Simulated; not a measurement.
# Ca2H2Br2, r2SCAN: a self-consistent calculation at fixed positions

Program: an electronic-structure code (development build), plane waves with its own PAW datasets. The cell is strained, with displaced atoms. It was generated, and needn't be a real material.

## Input

Lengths are in Å, energies in eV and positions fractional. Keys for the starting density, mixing and convergence are left out.

```yaml
crystal:
  lattice:
    - [3.81993, -0.014624, -0.035776]
    - [-0.014624, 3.844185, 0.011448]
    - [-0.07336, 0.023474, 7.93047]
  atoms:
    - { symbol: Ca, position: [0.009757, 0.526996, 0.120275] }
    - { symbol: Ca, position: [0.466417, 0.047083, 0.89341] }
    - { symbol: H, position: [0.952838, 0.916541, 0.994076] }
    - { symbol: H, position: [0.509462, 0.521485, 0.012927] }
    - { symbol: Br, position: [0.002944, 0.488851, 0.643325] }
    - { symbol: Br, position: [0.533725, 0.030333, 0.292322] }
kpoints:
  mp_grid: { grid: [5, 5, 3], shift: [0.0, 0.0, 0.5] }
magnetization:
  spin_polarized: false
scf:
  occupations: { method: methfessel_paxton, width: 0.1926 }
  lower_state_search: "off"
hamiltonian:
  pseudopotentials: { kind: paw }
  xc: r2scan
basis:
  ecutwfc: 500
```

## Result

- Free energy: -9268.4299 eV per cell, -1544.7383 eV per atom (its zero depends on the PAW datasets)
- Energy extrapolated to zero smearing: -9268.4299 eV per cell
- Valence electrons: 36
- k-points at the start of the run: 38
- Spin: not polarised

Electrons near each atom are the smooth valence density's integral over a sphere (radii in Å: Ca 1.40, H 0.66, Br 1.40). The spheres may overlap, only waves up to 11 Å⁻¹ are summed, and the values aren't ionic charges.

| Atom | Electrons |
|---|---|
| Ca 1 | 8.63 |
| Ca 2 | 8.50 |
| H 3 | 0.76 |
| H 4 | 0.75 |
| Br 5 | 6.07 |
| Br 6 | 6.14 |

Long-wave Fourier components of the smooth valence density, as its integral over the cell times exp(-iG·r), in electrons:

| h k l | d, Å | Re | Im |
|---|---|---|---|
| 0 0 1 | 7.929 | 9.85 | -1.70 |
| 0 0 2 | 3.965 | -0.80 | -2.40 |
| 0 1 0 | 3.844 | -0.39 | -1.30 |
| 1 0 0 | 3.819 | 0.20 | -0.69 |
| 0 1 1 | 3.467 | 2.80 | 1.91 |
| 1 0 -1 | 3.466 | -2.98 | 0.43 |
| 0 1 -1 | 3.451 | 0.06 | -1.39 |
| 1 0 1 | 3.416 | -0.26 | -2.74 |
| 1 0 -2 | 2.776 | 0.12 | 13.2 |
| 0 1 2 | 2.768 | 1.69 | 14.5 |
| 0 1 -2 | 2.752 | -3.07 | -13.0 |
| 1 0 2 | 2.725 | 0.97 | -13.7 |
| 1 -1 0 | 2.720 | -12.6 | -2.92 |
| 1 1 0 | 2.699 | -13.1 | 2.80 |

This state isn't known to be the ground state.
